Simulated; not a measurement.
# Br4V2, r2SCAN: a self-consistent calculation at fixed positions

Program: an electronic-structure code (development build), plane waves with its own PAW datasets. The cell is a known structure type with other elements put in, then strained and with its atoms displaced. It was generated, and needn't be a real material.

## Input

Lengths are in Å, energies in eV and positions fractional. Keys for the starting density, mixing and convergence are left out.

```yaml
crystal:
  lattice:
    - [-0.02009, -0.009266, 5.75962]
    - [5.6736, 0.003249, -0.020057]
    - [2.849896, 5.470532, -2.898526]
  atoms:
    - { symbol: Br, position: [0.118215, 0.09911, 0.236588] }
    - { symbol: Br, position: [0.888411, 0.899913, 0.769264] }
    - { symbol: Br, position: [0.392738, 0.345782, 0.764591] }
    - { symbol: Br, position: [0.622978, 0.65781, 0.229716] }
    - { symbol: V, position: [0.248997, 0.985432, 0.009209] }
    - { symbol: V, position: [0.738424, 0.007034, 0.003709] }
kpoints:
  mp_grid: { grid: [4, 4, 4], shift: [0.0, 0.0, 0.0] }
magnetization:
  spin_polarized: false
scf:
  occupations: { method: methfessel_paxton, width: 0.0182 }
  lower_state_search: "off"
hamiltonian:
  pseudopotentials: { kind: paw }
  xc: r2scan
basis:
  ecutwfc: 500
```

## Result

- Free energy: -17008.3708 eV per cell, -2834.7285 eV per atom (its zero depends on the PAW datasets)
- Energy extrapolated to zero smearing: -17008.3708 eV per cell
- Valence electrons: 54
- k-points at the start of the run: 36
- Spin: not polarised

Electrons near each atom are the smooth valence density's integral over a sphere (radii in Å: Br 1.40, V 1.40). The spheres may overlap, only waves up to 11 Å⁻¹ are summed, and the values aren't ionic charges.

| Atom | Electrons |
|---|---|
| Br 1 | 6.31 |
| Br 2 | 6.31 |
| Br 3 | 6.28 |
| Br 4 | 6.34 |
| V 5 | 12.64 |
| V 6 | 12.73 |

Long-wave Fourier components of the smooth valence density, as the integral over the cell of the density times exp(-iG·r), in electrons:

| h k l | d, Å | Re | Im |
|---|---|---|---|
| 0 0 1 | 5.464 | 24.5 | -0.88 |
| 1 0 -1 | 5.102 | -0.40 | 0.47 |
| 1 0 0 | 5.088 | -0.72 | 0.18 |
| 0 1 1 | 5.038 | 24.3 | -0.24 |
| 0 1 0 | 5.033 | 24.2 | 0.59 |
| 1 -1 -1 | 4.056 | -1.23 | -0.03 |
| 1 1 0 | 4.028 | 1.41 | 0.09 |
| 1 -1 -2 | 3.262 | -14.0 | 0.26 |
| 1 -1 0 | 3.252 | 11.0 | -0.39 |
| 1 1 -1 | 3.244 | 13.7 | -0.36 |
| 1 1 1 | 3.240 | -12.3 | 0.49 |
| 1 0 -2 | 3.083 | -0.08 | -0.35 |
| 1 0 1 | 3.074 | -0.88 | 0.04 |
| 0 1 2 | 3.067 | 15.7 | -0.69 |

This state isn't known to be the ground state.
